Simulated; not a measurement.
# Ba6N4Ge4, PBE: a self-consistent calculation at fixed positions

Program: an electronic-structure code (development build), plane waves with its own PAW datasets. The cell is a crystal's, with a point defect. It was generated, and needn't be a real material.

## Input

Lengths are in Å, energies in eV and positions fractional. Keys for the starting density, mixing and convergence are left out.

```yaml
crystal:
  lattice:
    - [9.8894, -0.168053, 0.034848]
    - [-0.070694, 4.045458, 0.044628]
    - [-4.129321, 0.173191, 9.62353]
  atoms:
    - { symbol: Ba, position: [0.019205, 0.234811, 0.154557] }
    - { symbol: Ba, position: [0.966943, 0.735345, 0.805004] }
    - { symbol: "N", position: [0.065963, 0.22764, 0.6751] }
    - { symbol: "N", position: [0.921496, 0.763228, 0.314929] }
    - { symbol: Ge, position: [0.18302, 0.243978, 0.00745] }
    - { symbol: "N", position: [0.809511, 0.786187, 0.006546] }
    - { symbol: "N", position: [0.252372, 0.276183, 0.841233] }
    - { symbol: Ge, position: [0.748955, 0.76212, 0.145268] }
    - { symbol: Ge, position: [0.4337, 0.260856, 0.448428] }
    - { symbol: Ge, position: [0.582993, 0.768926, 0.56581] }
    - { symbol: Ba, position: [0.607256, 0.252184, 0.850066] }
    - { symbol: Ba, position: [0.368698, 0.727732, 0.138635] }
    - { symbol: Ba, position: [0.795268, 0.25207, 0.445635] }
    - { symbol: Ba, position: [0.194897, 0.749767, 0.546475] }
kpoints:
  mp_grid: { grid: [2, 5, 2], shift: [0.5, 0.0, 0.0] }
magnetization:
  spin_polarized: false
scf:
  occupations: { method: fermi_dirac }
  lower_state_search: "off"
hamiltonian:
  pseudopotentials: { kind: paw }
  xc: pbe
basis:
  ecutwfc: 420
```

## Result

- Free energy: -54414.7188 eV per cell, -3886.7656 eV per atom (its zero depends on the PAW datasets)
- Energy extrapolated to zero smearing: -54414.6409 eV per cell
- Valence electrons: 136
- k-points at the start of the run: 10
- Spin: not polarised

Electrons near each atom are the smooth valence density's integral over a sphere (radii in Å: Ba 1.40, N 1.02, Ge 1.40). The spheres may overlap, only waves up to 11 Å⁻¹ are summed, and the values aren't ionic charges.

| Atom | Electrons |
|---|---|
| Ba 1 | 7.51 |
| Ba 2 | 7.45 |
| N 3 | 4.49 |
| N 4 | 4.67 |
| Ge 5 | 13.36 |
| N 6 | 4.83 |
| N 7 | 4.41 |
| Ge 8 | 13.59 |
| Ge 9 | 12.88 |
| Ge 10 | 12.92 |
| Ba 11 | 7.35 |
| Ba 12 | 7.53 |
| Ba 13 | 7.38 |
| Ba 14 | 7.35 |

Long-wave Fourier components of the smooth valence density, as its integral over the cell times exp(-iG·r), in electrons:

| h k l | d, Å | Re | Im |
|---|---|---|---|
| 0 0 1 | 9.636 | 2.04 | -5.42 |
| 1 0 0 | 9.100 | 1.98 | 2.32 |
| 1 0 -1 | 8.470 | 13.3 | -3.01 |
| 1 0 1 | 5.612 | 27.2 | -4.68 |
| 1 0 -2 | 5.175 | -17.8 | -7.35 |
| 2 0 -1 | 4.923 | -42.3 | -12.6 |
| 0 0 2 | 4.818 | 23.6 | -12.6 |
| 2 0 0 | 4.550 | -5.13 | -6.33 |
| 2 0 -2 | 4.235 | 1.56 | -14.5 |
| 0 1 0 | 4.043 | 2.22 | 0.07 |
| 0 1 1 | 3.757 | 6.94 | -3.34 |
| 1 -1 0 | 3.727 | 29.0 | 4.84 |
| 1 -1 -1 | 3.708 | 15.6 | 11.7 |
| 1 0 2 | 3.702 | -9.49 | -10.2 |

This state isn't known to be the ground state.
